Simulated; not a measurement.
# B4O2F4, r2SCAN: a self-consistent calculation at fixed positions

Program: an electronic-structure code (development build), plane waves with its own PAW datasets. The cell is a known structure type with other elements put in, then strained and with its atoms displaced. It was generated, and needn't be a real material.

## Input

Lengths are in Å, energies in eV and positions fractional. Keys for the starting density, mixing and convergence are left out.

```yaml
crystal:
  lattice:
    - [4.099266, 2.561401, -0.000904]
    - [4.101881, -2.565609, -0.012308]
    - [0.007246, -0.010064, -4.457928]
  atoms:
    - { symbol: B, position: [0.337418, 0.034933, 0.731006] }
    - { symbol: B, position: [0.677148, 0.974901, 0.2347] }
    - { symbol: B, position: [0.958444, 0.67437, 0.738448] }
    - { symbol: B, position: [0.034749, 0.330639, 0.22964] }
    - { symbol: O, position: [0.194426, 0.806539, 0.766718] }
    - { symbol: O, position: [0.809857, 0.203967, 0.273978] }
    - { symbol: F, position: [0.352805, 0.092922, 0.365028] }
    - { symbol: F, position: [0.654831, 0.895957, 0.886096] }
    - { symbol: F, position: [0.90282, 0.667284, 0.375719] }
    - { symbol: F, position: [0.082941, 0.348906, 0.866344] }
kpoints:
  mp_grid: { grid: [4, 4, 4], shift: [0.5, 0.0, 0.0] }
magnetization:
  spin_polarized: false
scf:
  occupations: { method: gaussian, width: 0.2243 }
  lower_state_search: "off"
hamiltonian:
  pseudopotentials: { kind: paw }
  xc: r2scan
basis:
  ecutwfc: 500
```

## Result

- Free energy: -4985.1777 eV per cell, -498.5178 eV per atom (its zero depends on the PAW datasets)
- Energy extrapolated to zero smearing: -4985.1522 eV per cell
- Valence electrons: 52
- k-points at the start of the run: 32
- Spin: not polarised

Electrons near each atom are the smooth valence density's integral over a sphere (radii in Å: B 1.15, O 0.95, F 0.96). The spheres may overlap, only waves up to 11 Å⁻¹ are summed, and the values aren't ionic charges.

| Atom | Electrons |
|---|---|
| B 1 | 3.73 |
| B 2 | 4.00 |
| B 3 | 3.93 |
| B 4 | 3.84 |
| O 5 | 5.83 |
| O 6 | 5.88 |
| F 7 | 6.91 |
| F 8 | 6.93 |
| F 9 | 6.90 |
| F 10 | 6.91 |

Long-wave Fourier components of the smooth valence density, as its integral over the cell times exp(-iG·r), in electrons:

| h k l | d, Å | Re | Im |
|---|---|---|---|
| 0 0 1 | 4.458 | 0.09 | -0.26 |
| 0 1 0 | 4.349 | 8.43 | 0.43 |
| 1 0 0 | 4.345 | 8.63 | 0.66 |
| 1 1 0 | 4.101 | -16.3 | -0.34 |
| 0 1 1 | 3.122 | -8.16 | -1.50 |
| 1 0 -1 | 3.115 | -8.11 | 0.76 |
| 1 0 1 | 3.108 | 7.86 | 1.77 |
| 0 1 -1 | 3.105 | 7.97 | -0.25 |
| 1 1 1 | 3.023 | 0.02 | -0.44 |
| 1 1 -1 | 3.013 | -1.00 | -0.69 |
| 1 -1 0 | 2.563 | -7.16 | -0.15 |
| 1 2 0 | 2.413 | -7.09 | -0.43 |
| 2 1 0 | 2.411 | -5.22 | -0.51 |
| 0 0 2 | 2.229 | -9.39 | 18.5 |

This state isn't known to be the ground state.
